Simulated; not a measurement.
# Ba2H2Cl2, PBE: a self-consistent calculation at fixed positions

Program: an electronic-structure code (development build), plane waves with its own PAW datasets. The cell is a slab in vacuum. It was generated, and needn't be a real material.

## Input

Lengths are in Å, energies in eV and positions fractional. Keys for the starting density, mixing and convergence are left out.

```yaml
crystal:
  lattice:
    - [7.164135, 0.0, 0.0]
    - [0.021743, 4.346765, 0.0]
    - [0.0, 0.0, 14.747265]
  atoms:
    - { symbol: Ba, position: [0.209995, 0.008007, 0.228481] }
    - { symbol: Ba, position: [0.780793, 0.544621, 0.080055] }
    - { symbol: H, position: [0.994973, 0.995482, 0.071897] }
    - { symbol: H, position: [0.008475, 0.524308, 0.222894] }
    - { symbol: Cl, position: [0.662834, 0.044412, 0.220531] }
    - { symbol: Cl, position: [0.327169, 0.503499, 0.07854] }
kpoints:
  mp_grid: { grid: [3, 4, 1], shift: [0.5, 0.5, 0.0] }
magnetization:
  spin_polarized: false
scf:
  occupations: { method: fermi_dirac }
  lower_state_search: "off"
hamiltonian:
  pseudopotentials: { kind: paw }
  xc: pbe
basis:
  ecutwfc: 420
```

## Result

- Free energy: -14097.4136 eV per cell, -2349.5689 eV per atom (its zero depends on the PAW datasets)
- Energy extrapolated to zero smearing: -14097.4136 eV per cell
- Valence electrons: 36
- k-points at the start of the run: 6
- Spin: not polarised

Electrons near each atom are the smooth valence density's integral over a sphere (radii in Å: Ba 1.40, H 0.66, Cl 1.28). The spheres may overlap, only waves up to 11 Å⁻¹ are summed, and the values aren't ionic charges.

| Atom | Electrons |
|---|---|
| Ba 1 | 7.32 |
| Ba 2 | 7.33 |
| H 3 | 0.62 |
| H 4 | 0.63 |
| Cl 5 | 6.21 |
| Cl 6 | 6.19 |

Long-wave Fourier components of the smooth valence density, as the integral over the cell of the density times exp(-iG·r), in electrons:

| h k l | d, Å | Re | Im |
|---|---|---|---|
| 0 0 1 | 14.747 | 18.0 | -25.4 |
| 0 0 2 | 7.374 | -6.25 | -17.9 |
| 1 0 0 | 7.164 | -0.62 | -0.12 |
| 1 0 1 | 6.444 | -1.31 | 1.77 |
| 1 0 -1 | 6.444 | 0.42 | 0.87 |
| 1 0 2 | 5.138 | 1.28 | 2.69 |
| 1 0 -2 | 5.138 | -1.13 | 1.45 |
| 0 0 3 | 4.916 | -4.88 | -1.44 |
| 0 1 0 | 4.347 | 0.02 | 0.12 |
| 0 1 1 | 4.169 | -7.25 | -3.47 |
| 0 1 -1 | 4.169 | -5.86 | 5.76 |
| 1 0 3 | 4.053 | 2.65 | 0.03 |
| 1 0 -3 | 4.053 | -1.70 | -0.43 |
| 0 1 2 | 3.745 | -11.5 | 6.46 |

This state isn't known to be the ground state.
